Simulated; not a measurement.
# Cd8P8As, r2SCAN: a self-consistent calculation at fixed positions

Program: an electronic-structure code (development build), plane waves with its own PAW datasets. The cell is a crystal's, with a point defect. It was generated, and needn't be a real material.

## Input

Lengths are in Å, energies in eV and positions fractional. Keys for the starting density, mixing and convergence are left out.

```yaml
crystal:
  lattice:
    - [1.884765, 1.765033, 6.131273]
    - [7.290404, -0.011145, 0.075908]
    - [3.634057, 7.245776, -0.014659]
  atoms:
    - { symbol: Cd, position: [0.003363, 0.002666, 0.00079] }
    - { symbol: Cd, position: [0.026358, 0.518492, 0.991095] }
    - { symbol: Cd, position: [0.989807, 0.278353, 0.479273] }
    - { symbol: Cd, position: [0.965707, 0.752544, 0.512661] }
    - { symbol: Cd, position: [0.513381, 0.067348, 0.607278] }
    - { symbol: Cd, position: [0.505484, 0.530889, 0.642668] }
    - { symbol: Cd, position: [0.501167, 0.300981, 0.109156] }
    - { symbol: Cd, position: [0.493843, 0.803834, 0.111322] }
    - { symbol: P, position: [0.993395, 0.106745, 0.247423] }
    - { symbol: P, position: [0.001976, 0.671986, 0.211226] }
    - { symbol: P, position: [0.015279, 0.370482, 0.747332] }
    - { symbol: P, position: [0.016771, 0.881813, 0.744396] }
    - { symbol: P, position: [0.529015, 0.156053, 0.873346] }
    - { symbol: P, position: [0.498295, 0.658092, 0.875565] }
    - { symbol: P, position: [0.532852, 0.466213, 0.376747] }
    - { symbol: P, position: [0.511903, 0.90999, 0.397372] }
    - { symbol: As, position: [0.769943, 0.314733, 0.238026] }
kpoints:
  mp_grid: { grid: [3, 3, 3], shift: [0.0, 0.0, 0.0] }
magnetization:
  spin_polarized: false
scf:
  occupations: { method: tetrahedron }
  lower_state_search: "off"
hamiltonian:
  pseudopotentials: { kind: paw }
  xc: r2scan
basis:
  ecutwfc: 500
```

## Result

- Free energy: -77069.3630 eV per cell, -4533.4919 eV per atom (its zero depends on the PAW datasets)
- Valence electrons: 215
- k-points at the start of the run: 14
- Spin: not polarised

Electrons near each atom are the smooth valence density's integral over a sphere (radii in Å: Cd 1.40, P 1.39, As 1.40). The spheres may overlap, only waves up to 11 Å⁻¹ are summed, and the values aren't ionic charges.

| Atom | Electrons |
|---|---|
| Cd 1 | 19.09 |
| Cd 2 | 19.05 |
| Cd 3 | 18.77 |
| Cd 4 | 18.82 |
| Cd 5 | 18.85 |
| Cd 6 | 19.02 |
| Cd 7 | 18.99 |
| Cd 8 | 18.88 |
| P 9 | 5.83 |
| P 10 | 4.65 |
| P 11 | 4.41 |
| P 12 | 4.37 |
| P 13 | 4.56 |
| P 14 | 4.50 |
| P 15 | 5.27 |
| P 16 | 4.38 |
| As 17 | 15.65 |

Long-wave Fourier components of the smooth valence density, as its integral over the cell times exp(-iG·r), in electrons:

| h k l | d, Å | Re | Im |
|---|---|---|---|
| 0 0 1 | 6.980 | 4.12 | -10.6 |
| 0 1 0 | 6.442 | -8.11 | -12.1 |
| 1 0 0 | 6.124 | 1.14 | 17.6 |
| 0 1 1 | 6.018 | -11.5 | 4.00 |
| 1 1 1 | 5.450 | -4.25 | -8.09 |
| 1 0 1 | 5.383 | 11.4 | -13.4 |
| 1 1 0 | 4.832 | 10.6 | 1.17 |
| 1 -1 0 | 4.128 | -11.0 | -5.39 |
| 1 0 -1 | 4.087 | -11.9 | -4.53 |
| 0 1 -1 | 4.028 | 11.5 | 2.64 |
| 1 1 2 | 3.906 | -11.0 | 7.71 |
| 0 1 2 | 3.722 | 9.52 | 9.03 |
| 1 -1 -1 | 3.654 | -0.60 | -10.8 |
| 1 2 1 | 3.513 | 50.9 | -46.4 |

This state isn't known to be the ground state.
